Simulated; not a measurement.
# BaIn2NiO5, r2SCAN: a self-consistent calculation at fixed positions

Program: an electronic-structure code (development build), plane waves with its own PAW datasets. The cell is a known structure type with other elements put in, at an estimated volume. It was generated, and needn't be a real material.

## Input

Lengths are in Å, energies in eV and positions fractional. Keys for the starting density, mixing and convergence are left out.

```yaml
crystal:
  lattice:
    - [0.0, 5.87656063, 0.0]
    - [3.7932152, 0.0, 0.0]
    - [1.8966076, 2.93828031, -5.77006517]
  atoms:
    - { symbol: Ba, position: [0.0, 0.0, 0.0] }
    - { symbol: In, position: [0.7023, 0.2023, 0.5954] }
    - { symbol: In, position: [0.2977, 0.7977, 0.4046] }
    - { symbol: Ni, position: [0.5, 0.5, 0.0] }
    - { symbol: O, position: [0.112, 0.356, 0.288] }
    - { symbol: O, position: [0.6, 0.356, 0.288] }
    - { symbol: O, position: [0.888, 0.644, 0.712] }
    - { symbol: O, position: [0.4, 0.644, 0.712] }
    - { symbol: O, position: [0.5, 0.0, 0.0] }
kpoints:
  mp_grid: { grid: [4, 5, 3], shift: [0.5, 0.5, 0.0] }
magnetization:
  spin_polarized: true
scf:
  occupations: { method: gaussian, width: 0.0125 }
hamiltonian:
  pseudopotentials: { kind: paw }
  xc: r2scan
total_charge: 1
basis:
  ecutwfc: 500
```

## Result

- Free energy: -25888.3895 eV per cell, -2876.4877 eV per atom (its zero depends on the PAW datasets)
- Energy extrapolated to zero smearing: -25888.3893 eV per cell
- Valence electrons: 83
- k-points at the start of the run: 30
- Spin: collinear
- Total spin moment of the cell: about 1.2 μB

Electrons near each atom are the smooth valence density's integral over a sphere (radii in Å: Ba 1.40, In 1.40, Ni 1.38, O 0.95). The spheres may overlap, only waves up to 11 Å⁻¹ are summed, and the values aren't ionic charges. The spin moments are the program's own, from other spheres that don't overlap.

| Atom | Electrons | Spin moment, μB |
|---|---|---|
| Ba 1 | 7.28 | 0.00 |
| In 2 | 11.09 | 0.01 |
| In 3 | 11.09 | 0.01 |
| Ni 4 | 17.65 | 1.23 |
| O 5 | 5.54 | -0.03 |
| O 6 | 5.54 | -0.03 |
| O 7 | 5.54 | -0.03 |
| O 8 | 5.54 | -0.03 |
| O 9 | 5.69 | 0.00 |

Long-wave Fourier components of the smooth valence density, as its integral over the cell times exp(-iG·r), in electrons:

| h k l | d, Å | Re | Im |
|---|---|---|---|
| 0 0 1 | 5.770 | 5.98 | 0.00 |
| 1 0 1 | 5.237 | -21.5 | 0.00 |
| 1 0 0 | 5.237 | -21.5 | 0.00 |
| 0 1 0 | 3.603 | -12.1 | 0.00 |
| 0 1 1 | 3.603 | -12.1 | 0.00 |
| 1 0 2 | 3.219 | -1.52 | 0.00 |
| 1 0 -1 | 3.219 | -1.52 | 0.00 |
| 1 1 1 | 3.187 | -2.17 | 0.00 |
| 1 -1 0 | 3.187 | -2.17 | 0.00 |
| 2 0 1 | 2.938 | 17.8 | 0.00 |
| 0 0 2 | 2.885 | 10.4 | 0.00 |
| 1 1 2 | 2.790 | 23.1 | 0.00 |
| 1 1 0 | 2.790 | 23.1 | 0.00 |
| 1 -1 1 | 2.790 | 23.1 | 0.00 |

This state isn't known to be the ground state.
